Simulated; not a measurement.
# NaBr6YCs2, r2SCAN: a self-consistent calculation at fixed positions

Program: an electronic-structure code (development build), plane waves with its own PAW datasets. The cell is strained, with displaced atoms. It was generated, and needn't be a real material.

## Input

Lengths are in Å, energies in eV and positions fractional. Keys for the starting density, mixing and convergence are left out.

```yaml
crystal:
  lattice:
    - [-0.169215, 5.955766, 5.805147]
    - [5.758587, 0.090243, 5.545688]
    - [5.857976, 5.795697, -0.009147]
  atoms:
    - { symbol: Na, position: [0.50903, 0.503168, 0.482862] }
    - { symbol: Br, position: [0.759587, 0.244158, 0.238135] }
    - { symbol: Br, position: [0.245122, 0.743273, 0.244797] }
    - { symbol: Br, position: [0.249157, 0.754696, 0.75055] }
    - { symbol: Br, position: [0.73565, 0.265181, 0.75532] }
    - { symbol: Br, position: [0.235233, 0.241172, 0.757976] }
    - { symbol: Br, position: [0.7668, 0.762185, 0.244996] }
    - { symbol: "Y", position: [0.002684, 0.987504, 0.020303] }
    - { symbol: Cs, position: [0.248173, 0.277432, 0.242301] }
    - { symbol: Cs, position: [0.728671, 0.759598, 0.764238] }
kpoints:
  mp_grid: { grid: [3, 3, 3], shift: [0.0, 0.0, 0.5] }
magnetization:
  spin_polarized: false
scf:
  occupations: { method: fermi_dirac }
  lower_state_search: "off"
hamiltonian:
  pseudopotentials: { kind: paw }
  xc: r2scan
basis:
  ecutwfc: 500
```

## Result

- Free energy: -33498.0210 eV per cell, -3349.8021 eV per atom (its zero depends on the PAW datasets)
- Energy extrapolated to zero smearing: -33498.0210 eV per cell
- Valence electrons: 80
- k-points at the start of the run: 14
- Spin: not polarised

Electrons near each atom are the smooth valence density's integral over a sphere (radii in Å: Na 1.40, Br 1.40, Y 1.40, Cs 1.40). The spheres may overlap, only waves up to 11 Å⁻¹ are summed, and the values aren't ionic charges.

| Atom | Electrons |
|---|---|
| Na 1 | 8.19 |
| Br 2 | 6.13 |
| Br 3 | 6.15 |
| Br 4 | 6.10 |
| Br 5 | 6.10 |
| Br 6 | 6.13 |
| Br 7 | 6.17 |
| Y 8 | 8.74 |
| Cs 9 | 6.66 |
| Cs 10 | 6.66 |

Long-wave Fourier components of the smooth valence density, as its integral over the cell times exp(-iG·r), in electrons:

| h k l | d, Å | Re | Im |
|---|---|---|---|
| 1 0 0 | 6.924 | 1.23 | 0.21 |
| 0 0 1 | 6.672 | 3.03 | -1.86 |
| 1 1 1 | 6.661 | 4.23 | -0.81 |
| 0 1 0 | 6.518 | 0.28 | 0.88 |
| 0 1 1 | 5.888 | 15.0 | 1.05 |
| 1 0 1 | 5.826 | 14.8 | -2.28 |
| 1 1 0 | 5.671 | 15.1 | 0.76 |
| 1 0 -1 | 4.182 | 14.7 | 1.58 |
| 1 -1 0 | 4.163 | 14.7 | 0.40 |
| 2 1 1 | 4.154 | 15.0 | -1.41 |
| 1 1 2 | 4.120 | 14.6 | -2.20 |
| 1 2 1 | 3.994 | 14.5 | -1.25 |
| 0 1 -1 | 3.979 | 14.2 | -0.43 |
| 1 -1 -1 | 3.607 | -1.48 | 1.34 |

This state isn't known to be the ground state.
